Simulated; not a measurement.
# Cd5Ce5, PBE: a self-consistent calculation at fixed positions

Program: an electronic-structure code (development build), plane waves with its own PAW datasets. The cell is a slab in vacuum. It was generated, and needn't be a real material.

## Input

Lengths are in Å, energies in eV and positions fractional. Keys for the starting density, mixing and convergence are left out.

```yaml
crystal:
  lattice:
    - [3.862393, 0.0, 0.0]
    - [-0.027545, 3.879539, 0.0]
    - [0.0, 0.0, 28.340689]
  atoms:
    - { symbol: Cd, position: [0.072379, 0.047021, 0.10083] }
    - { symbol: Cd, position: [0.955819, 0.044753, 0.237749] }
    - { symbol: Cd, position: [0.941129, 0.058604, 0.392443] }
    - { symbol: Cd, position: [0.038489, 0.002376, 0.532516] }
    - { symbol: Cd, position: [0.927389, 0.001031, 0.652386] }
    - { symbol: Ce, position: [0.592719, 0.441073, 0.035177] }
    - { symbol: Ce, position: [0.613692, 0.560991, 0.168422] }
    - { symbol: Ce, position: [0.397474, 0.548682, 0.304455] }
    - { symbol: Ce, position: [0.639066, 0.52682, 0.455213] }
    - { symbol: Ce, position: [0.469895, 0.520713, 0.593535] }
kpoints:
  mp_grid: { grid: [5, 5, 1], shift: [0.0, 0.0, 0.0] }
magnetization:
  spin_polarized: false
scf:
  occupations: { method: fermi_dirac }
  lower_state_search: "off"
hamiltonian:
  pseudopotentials: { kind: paw }
  xc: pbe
basis:
  ecutwfc: 420
```

## Result

- Free energy: -74148.5643 eV per cell, -7414.8564 eV per atom (its zero depends on the PAW datasets)
- Energy extrapolated to zero smearing: -74147.7881 eV per cell
- Valence electrons: 160
- k-points at the start of the run: 13
- Spin: not polarised

Electrons near each atom are the smooth valence density's integral over a sphere (radii in Å: Cd 1.40, Ce 1.40). The spheres may overlap, only waves up to 11 Å⁻¹ are summed, and the values aren't ionic charges.

| Atom | Electrons |
|---|---|
| Cd 1 | 18.85 |
| Cd 2 | 18.85 |
| Cd 3 | 18.83 |
| Cd 4 | 18.82 |
| Cd 5 | 18.73 |
| Ce 6 | 9.31 |
| Ce 7 | 9.31 |
| Ce 8 | 9.26 |
| Ce 9 | 9.34 |
| Ce 10 | 9.35 |

Long-wave Fourier components of the smooth valence density, as its integral over the cell times exp(-iG·r), in electrons:

| h k l | d, Å | Re | Im |
|---|---|---|---|
| 0 0 1 | 28.341 | -36.8 | -44.6 |
| 0 0 2 | 14.170 | 11.7 | -40.7 |
| 0 0 3 | 9.447 | 2.40 | 1.17 |
| 0 0 4 | 7.085 | -14.9 | -5.58 |
| 0 0 5 | 5.668 | 2.85 | -20.7 |
| 0 0 6 | 4.723 | -13.6 | -8.34 |
| 0 0 7 | 4.049 | -15.4 | 37.0 |
| 0 1 0 | 3.880 | 44.7 | -10.8 |
| 1 0 0 | 3.862 | 46.8 | 13.8 |
| 0 1 1 | 3.844 | -24.7 | -9.23 |
| 0 1 -1 | 3.844 | -10.4 | 3.71 |
| 1 0 1 | 3.827 | -16.4 | -16.8 |
| 1 0 -1 | 3.827 | -20.0 | 3.12 |
| 0 1 2 | 3.742 | -2.88 | -18.6 |

This state isn't known to be the ground state.
